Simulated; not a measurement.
# TlTa3, PBE: a self-consistent calculation at fixed positions

Program: an electronic-structure code (development build), plane waves with its own PAW datasets. The cell is a known structure type with other elements put in, then strained and with its atoms displaced. It was generated, and needn't be a real material.

## Input

Lengths are in Å, energies in eV and positions fractional. Keys for the starting density, mixing and convergence are left out.

```yaml
crystal:
  lattice:
    - [4.461532, -0.123828, 0.052705]
    - [-0.123828, 4.381249, 0.01794]
    - [0.052705, 0.01794, 4.634017]
  atoms:
    - { symbol: Tl, position: [0.986897, 0.997741, 0.954307] }
    - { symbol: Ta, position: [0.033795, 0.564226, 0.495518] }
    - { symbol: Ta, position: [0.530166, 0.917733, 0.455539] }
    - { symbol: Ta, position: [0.454429, 0.466363, 0.02488] }
kpoints:
  mp_grid: { grid: [4, 4, 4], shift: [0.0, 0.0, 0.0] }
magnetization:
  spin_polarized: false
scf:
  occupations: { method: fermi_dirac }
  lower_state_search: "off"
hamiltonian:
  pseudopotentials: { kind: paw }
  xc: pbe
basis:
  ecutwfc: 420
```

## Result

- Free energy: -41237.4764 eV per cell, -10309.3691 eV per atom (its zero depends on the PAW datasets)
- Energy extrapolated to zero smearing: -41237.3884 eV per cell
- Valence electrons: 52
- k-points at the start of the run: 36
- Spin: not polarised

Electrons near each atom are the smooth valence density's integral over a sphere (radii in Å: Tl 1.40, Ta 1.40). The spheres may overlap, only waves up to 11 Å⁻¹ are summed, and the values aren't ionic charges.

| Atom | Electrons |
|---|---|
| Tl 1 | 11.47 |
| Ta 2 | 11.13 |
| Ta 3 | 11.14 |
| Ta 4 | 10.98 |

Long-wave Fourier components of the smooth valence density, as its integral over the cell times exp(-iG·r), in electrons:

| h k l | d, Å | Re | Im |
|---|---|---|---|
| 0 0 1 | 4.633 | -0.02 | -1.70 |
| 1 0 0 | 4.455 | 0.51 | -2.12 |
| 0 1 0 | 4.376 | -0.04 | 6.52 |
| 1 0 1 | 3.250 | 0.08 | 3.81 |
| 1 -1 0 | 3.213 | 2.24 | 4.36 |
| 0 1 1 | 3.196 | 1.77 | -5.87 |
| 1 0 -1 | 3.174 | 0.44 | -6.01 |
| 0 1 -1 | 3.167 | 0.20 | -9.15 |
| 1 1 0 | 3.038 | 1.23 | 5.51 |
| 1 -1 1 | 2.653 | 21.5 | 0.58 |
| 1 -1 -1 | 2.628 | 19.4 | -3.64 |
| 1 1 1 | 2.567 | 18.9 | 3.98 |
| 1 1 -1 | 2.515 | 18.6 | -0.79 |
| 0 0 2 | 2.317 | 16.7 | 3.99 |

This state isn't known to be the ground state.
